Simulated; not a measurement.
# Ca4Ir4O11S, a composed functional: a self-consistent calculation at fixed positions

Program: an electronic-structure code (development build), plane waves with its own PAW datasets. The cell is a crystal's, with a point defect. It was generated, and needn't be a real material.

## Input

Lengths are in Å, energies in eV and positions fractional. Keys for the starting density, mixing and convergence are left out.

```yaml
crystal:
  lattice:
    - [6.475156, -0.13987, -0.134176]
    - [1.728977, -4.938354, 0.06971]
    - [0.156123, 0.152506, -7.44935]
  atoms:
    - { symbol: Ca, position: [0.122919, 0.489227, 0.990654], spin: 0.0 }
    - { symbol: Ca, position: [0.615691, 0.506764, 0.016637], spin: 0.0 }
    - { symbol: Ca, position: [0.391097, 0.503546, 0.480567], spin: 0.0 }
    - { symbol: Ca, position: [0.889942, 0.478763, 0.491543], spin: 0.0 }
    - { symbol: Ir, position: [0.963429, 0.979828, 0.726116], spin: 1.0 }
    - { symbol: Ir, position: [0.513784, 0.007048, 0.76477], spin: 1.0 }
    - { symbol: Ir, position: [0.516285, 3.2e-05, 0.264894], spin: 1.0 }
    - { symbol: Ir, position: [0.970293, 0.013533, 0.227434], spin: 1.0 }
    - { symbol: O, position: [0.475837, 0.116495, 0.01454], spin: 0.0 }
    - { symbol: O, position: [0.97469, 0.156796, 0.000674], spin: 0.0 }
    - { symbol: O, position: [0.071705, 0.864495, 0.488643], spin: 0.0 }
    - { symbol: O, position: [0.538397, 0.863925, 0.515447], spin: 0.0 }
    - { symbol: O, position: [0.305694, 0.736184, 0.789174], spin: 0.0 }
    - { symbol: O, position: [0.818944, 0.742141, 0.80323], spin: 0.0 }
    - { symbol: O, position: [0.187642, 0.243567, 0.31882], spin: 0.0 }
    - { symbol: O, position: [0.694178, 0.259616, 0.285392], spin: 0.0 }
    - { symbol: O, position: [0.306329, 0.753571, 0.216213], spin: 0.0 }
    - { symbol: S, position: [0.838724, 0.727349, 0.208318], spin: 0.0 }
    - { symbol: O, position: [0.201594, 0.284081, 0.686855], spin: 0.0 }
    - { symbol: O, position: [0.686071, 0.275206, 0.710695], spin: 0.0 }
kpoints:
  mp_grid: { grid: [3, 4, 3], shift: [0.5, 0.0, 0.0] }
magnetization:
  spin_polarized: true
scf:
  occupations: { method: fermi_dirac }
hamiltonian:
  pseudopotentials: { kind: paw }
  xc: { exchange: { rpw86: 0.73, slater: 0.27 }, correlation: pbe }
basis:
  ecutwfc: 420
```

## Result

- Free energy: -61952.3468 eV per cell, -3097.6173 eV per atom (its zero depends on the PAW datasets)
- Energy extrapolated to zero smearing: -61952.1281 eV per cell
- Valence electrons: 180
- k-points at the start of the run: 19
- Spin: collinear, with every site's spin moment under 0.01 μB

Electrons near each atom are the smooth valence density's integral over a sphere (radii in Å: Ca 1.40, Ir 1.40, O 0.95, S 1.32). The spheres may overlap, only waves up to 11 Å⁻¹ are summed, and the values aren't ionic charges.

| Atom | Electrons |
|---|---|
| Ca 1 | 8.75 |
| Ca 2 | 8.65 |
| Ca 3 | 8.68 |
| Ca 4 | 8.72 |
| Ir 5 | 16.43 |
| Ir 6 | 16.27 |
| Ir 7 | 16.53 |
| Ir 8 | 17.05 |
| O 9 | 5.76 |
| O 10 | 5.73 |
| O 11 | 5.70 |
| O 12 | 5.72 |
| O 13 | 5.53 |
| O 14 | 5.74 |
| O 15 | 5.64 |
| O 16 | 5.84 |
| O 17 | 5.61 |
| S 18 | 6.62 |
| O 19 | 5.54 |
| O 20 | 5.69 |

Long-wave Fourier components of the smooth valence density, as its integral over the cell times exp(-iG·r), in electrons:

| h k l | d, Å | Re | Im |
|---|---|---|---|
| 0 0 1 | 7.439 | -1.57 | -2.00 |
| 1 0 0 | 6.059 | -0.45 | 5.78 |
| 0 1 0 | 4.896 | 33.9 | -1.87 |
| 1 0 1 | 4.826 | -0.74 | 2.76 |
| 1 1 0 | 4.702 | 0.79 | 6.20 |
| 1 0 -1 | 4.579 | 0.94 | 2.52 |
| 0 1 -1 | 4.173 | 3.60 | -2.91 |
| 0 1 1 | 4.012 | -3.45 | -4.56 |
| 1 1 1 | 3.975 | -6.14 | -2.79 |
| 1 1 -1 | 3.974 | 4.32 | 4.41 |
| 0 0 2 | 3.720 | -30.9 | -0.28 |
| 1 -1 0 | 3.285 | -4.10 | 6.31 |
| 1 0 2 | 3.249 | 3.94 | -12.5 |
| 2 1 0 | 3.112 | 29.7 | 3.82 |

This state isn't known to be the ground state.
